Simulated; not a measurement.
# Yb2Tl4Mg4, PBE +U: a self-consistent calculation at fixed positions

Program: an electronic-structure code (development build), plane waves with its own PAW datasets. The cell is a known structure type with other elements put in, at an estimated volume. It was generated, and needn't be a real material.

## Input

Lengths are in Å, energies in eV and positions fractional. Keys for the starting density, mixing and convergence are left out.

```yaml
crystal:
  lattice:
    - [4.73188369, 8.19585938, 0.0]
    - [-2.36594185, 4.09792969, 0.0]
    - [0.0, 0.0, 7.65514336]
  atoms:
    - { symbol: Yb, position: [0.0, 0.0, 0.0] }
    - { symbol: Yb, position: [0.5, 0.0, 0.0] }
    - { symbol: Tl, position: [0.33335, 0.6666, 0.24119] }
    - { symbol: Tl, position: [0.83335, 0.6666, 0.24119] }
    - { symbol: Tl, position: [0.16665, 0.3334, 0.75881] }
    - { symbol: Tl, position: [0.66665, 0.3334, 0.75881] }
    - { symbol: Mg, position: [0.33335, 0.6666, 0.6308] }
    - { symbol: Mg, position: [0.83335, 0.6666, 0.6308] }
    - { symbol: Mg, position: [0.16665, 0.3334, 0.3692] }
    - { symbol: Mg, position: [0.66665, 0.3334, 0.3692] }
kpoints:
  mp_grid: { grid: [3, 5, 3], shift: [0.0, 0.5, 0.5] }
magnetization:
  spin_polarized: true
scf:
  occupations: { method: cold, width: 0.0169 }
hamiltonian:
  pseudopotentials: { kind: paw }
  xc: pbe
  hubbard:
    projectors: all-electron-ortho-atomic
    sites: [{ species: Yb, l: f, u_eff: 5.78 }]
basis:
  ecutwfc: 420
```

## Result

- Free energy: -81061.2668 eV per cell, -8106.1267 eV per atom (its zero depends on the PAW datasets)
- Energy extrapolated to zero smearing: -81061.2670 eV per cell
- Valence electrons: 140
- k-points at the start of the run: 23
- Spin: collinear, with every site's spin moment under 0.01 μB

Electrons near each atom are the smooth valence density's integral over a sphere (radii in Å: Yb 1.40, Tl 1.40, Mg 1.40). The spheres may overlap, only waves up to 11 Å⁻¹ are summed, and the values aren't ionic charges.

| Atom | Electrons |
|---|---|
| Yb 1 | 22.03 |
| Yb 2 | 22.03 |
| Tl 3 | 11.39 |
| Tl 4 | 11.39 |
| Tl 5 | 11.39 |
| Tl 6 | 11.39 |
| Mg 7 | 8.87 |
| Mg 8 | 8.87 |
| Mg 9 | 8.87 |
| Mg 10 | 8.87 |

Long-wave Fourier components of the smooth valence density, as its integral over the cell times exp(-iG·r), in electrons:

| h k l | d, Å | Re | Im |
|---|---|---|---|
| 0 0 1 | 7.655 | 21.8 | 0.00 |
| 0 1 0 | 4.098 | 4.20 | 0.00 |
| 2 0 0 | 4.098 | 4.21 | 0.00 |
| 2 1 0 | 4.098 | 4.19 | 0.00 |
| 0 0 2 | 3.828 | 0.68 | 0.00 |
| 0 1 1 | 3.613 | 54.7 | 0.00 |
| 0 1 -1 | 3.613 | 36.6 | 0.00 |
| 2 0 1 | 3.613 | 54.7 | 0.00 |
| 2 0 -1 | 3.613 | 36.5 | 0.00 |
| 2 1 1 | 3.613 | 36.5 | 0.00 |
| 2 1 -1 | 3.613 | 54.7 | 0.00 |
| 0 1 2 | 2.797 | 71.3 | 0.00 |
| 0 1 -2 | 2.797 | 19.3 | 0.00 |
| 2 0 2 | 2.797 | 71.3 | 0.00 |

This state isn't known to be the ground state.
